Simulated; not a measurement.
# Co4Pr2Si4, PBE +U: a self-consistent calculation at fixed positions

Program: an electronic-structure code (development build), plane waves with its own PAW datasets. The cell is a known structure type with other elements put in, at an estimated volume. It was generated, and needn't be a real material.

## Input

Lengths are in Å, energies in eV and positions fractional. Keys for the starting density, mixing and convergence are left out.

```yaml
crystal:
  lattice:
    - [3.95398615, 3.95398615, 0.0]
    - [-3.95398615, 3.95398615, 0.0]
    - [1.97699308, 1.97699308, -5.1387185]
  atoms:
    - { symbol: Co, position: [0.0, 0.75, 0.5], spin: 3.0 }
    - { symbol: Co, position: [0.5, 0.25, 0.5], spin: 3.0 }
    - { symbol: Co, position: [0.0, 0.25, 0.5], spin: 3.0 }
    - { symbol: Co, position: [0.5, 0.75, 0.5], spin: 3.0 }
    - { symbol: Pr, position: [0.0, 0.0, 0.0], spin: 2.0 }
    - { symbol: Pr, position: [0.5, 0.5, 0.0], spin: 2.0 }
    - { symbol: Si, position: [0.378, 0.0, 0.244], spin: 0.0 }
    - { symbol: Si, position: [0.878, 0.5, 0.244], spin: 0.0 }
    - { symbol: Si, position: [0.122, 0.5, 0.756], spin: 0.0 }
    - { symbol: Si, position: [0.622, 0.0, 0.756], spin: 0.0 }
kpoints:
  mp_grid: { grid: [4, 3, 4], shift: [0.0, 0.0, 0.0] }
magnetization:
  spin_polarized: true
scf:
  occupations: { method: fermi_dirac }
  lower_state_search: full
hamiltonian:
  pseudopotentials: { kind: paw }
  xc: pbe
  hubbard:
    projectors: all-electron-ortho-atomic
    sites:
      - { species: Co, l: d, u_eff: 2.99 }
      - { species: Pr, l: f, u_eff: 2.91 }
basis:
  ecutwfc: 420
```

## Result

- Free energy: -36914.5971 eV per cell, -3691.4597 eV per atom (its zero depends on the PAW datasets)
- Energy extrapolated to zero smearing: -36914.5373 eV per cell
- Valence electrons: 110
- k-points at the start of the run: 26 (the crystal's symmetry wasn't imposed)
- Spin: collinear
- Total spin moment of the cell: about 4.0 μB

Electrons near each atom are the smooth valence density's integral over a sphere (radii in Å: Co 1.39, Pr 1.40, Si 1.40). The spheres may overlap, only waves up to 11 Å⁻¹ are summed, and the values aren't ionic charges. The spin moments are the program's own, from other spheres that don't overlap.

| Atom | Electrons | Spin moment, μB |
|---|---|---|
| Co 1 | 16.81 | 1.49 |
| Co 2 | 16.81 | 1.49 |
| Co 3 | 16.80 | -1.54 |
| Co 4 | 16.80 | -1.54 |
| Pr 5 | 10.45 | 1.97 |
| Pr 6 | 10.45 | 1.97 |
| Si 7 | 3.66 | -0.01 |
| Si 8 | 3.66 | -0.01 |
| Si 9 | 3.66 | -0.01 |
| Si 10 | 3.66 | -0.01 |

Long-wave Fourier components of the smooth valence density, as its integral over the cell times exp(-iG·r), in electrons:

| h k l | d, Å | Re | Im |
|---|---|---|---|
| 0 0 1 | 5.139 | -41.5 | 0.00 |
| 1 -1 1 | 3.690 | 9.44 | 0.01 |
| 1 1 1 | 3.690 | 9.44 | -0.01 |
| 1 -1 0 | 3.690 | 9.44 | -0.01 |
| 1 1 0 | 3.690 | 9.44 | 0.01 |
| 2 0 1 | 2.796 | -35.1 | 0.00 |
| 0 2 0 | 2.796 | -35.1 | 0.00 |
| 1 1 2 | 2.589 | 10.5 | 0.00 |
| 1 -1 2 | 2.589 | 10.5 | 0.00 |
| 1 -1 -1 | 2.589 | 10.5 | 0.00 |
| 1 1 -1 | 2.589 | 10.5 | 0.00 |
| 0 0 2 | 2.569 | 52.0 | 0.00 |
| 2 0 2 | 2.456 | 52.7 | 0.00 |
| 0 2 1 | 2.456 | 52.6 | 0.00 |

This state isn't known to be the ground state. An open f shell has many self-consistent states, and a run often ends in a higher one.
